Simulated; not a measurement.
# Ca2H2I2, PBE with spin-orbit coupling: a self-consistent calculation at fixed positions

Program: an electronic-structure code (development build), plane waves with its own PAW datasets. The cell matches entry 9009167 of the Crystallography Open Database, at 1.027 times its volume per atom.

## Input

Lengths are in Å, energies in eV and positions fractional. Keys for the starting density, mixing and convergence are left out.

```yaml
crystal:
  lattice:
    - [4.106898, 0.0, 0.0]
    - [0.0, 4.106898, 0.0]
    - [0.0, 0.0, 9.019842]
  atoms:
    - { symbol: Ca, position: [0.0, 0.5, 0.16] }
    - { symbol: Ca, position: [0.5, 0.0, 0.84] }
    - { symbol: H, position: [0.0, 0.0, 0.0] }
    - { symbol: H, position: [0.5, 0.5, 0.0] }
    - { symbol: I, position: [0.0, 0.5, 0.675] }
    - { symbol: I, position: [0.5, 0.0, 0.325] }
kpoints:
  mp_grid: { grid: [5, 5, 2], shift: [0.5, 0.5, 0.5] }
magnetization:
  noncollinear: true
  spin_orbit: true
scf:
  occupations: { method: fermi_dirac }
hamiltonian:
  pseudopotentials: { kind: paw_fr }
  xc: pbe
basis:
  ecutwfc: 420
```

## Result

- Free energy: -18703.8874 eV per cell, -3117.3146 eV per atom (its zero depends on the PAW datasets)
- Energy extrapolated to zero smearing: -18703.8874 eV per cell
- Valence electrons: 56
- k-points at the start of the run: 6
- Spin: spinor wavefunctions, with every site's spin moment under 0.01 μB

Electrons near each atom are the smooth valence density's integral over a sphere (radii in Å: Ca 1.40, H 0.66, I 1.40). The spheres may overlap, only waves up to 11 Å⁻¹ are summed, and the values aren't ionic charges.

| Atom | Electrons |
|---|---|
| Ca 1 | 8.32 |
| Ca 2 | 8.32 |
| H 3 | 0.62 |
| H 4 | 0.62 |
| I 5 | 15.14 |
| I 6 | 15.14 |

Long-wave Fourier components of the smooth valence density, as its integral over the cell times exp(-iG·r), in electrons:

| h k l | d, Å | Re | Im |
|---|---|---|---|
| 0 0 1 | 9.020 | -2.68 | 0.00 |
| 0 0 2 | 4.510 | -19.8 | 0.00 |
| 0 1 1 | 3.738 | 0.00 | -10.4 |
| 0 1 -1 | 3.738 | 0.00 | 10.4 |
| 1 0 1 | 3.738 | 0.00 | 10.4 |
| 1 0 -1 | 3.738 | 0.00 | -10.4 |
| 0 1 2 | 3.037 | 0.00 | 26.8 |
| 0 1 -2 | 3.037 | 0.00 | -26.8 |
| 1 0 2 | 3.037 | 0.00 | -26.8 |
| 1 0 -2 | 3.037 | 0.00 | 26.8 |
| 0 0 3 | 3.007 | 10.4 | 0.00 |
| 1 1 0 | 2.904 | -28.9 | 0.00 |
| 1 -1 0 | 2.904 | -28.9 | 0.00 |
| 1 1 1 | 2.764 | 4.38 | 0.00 |

This state isn't known to be the ground state.
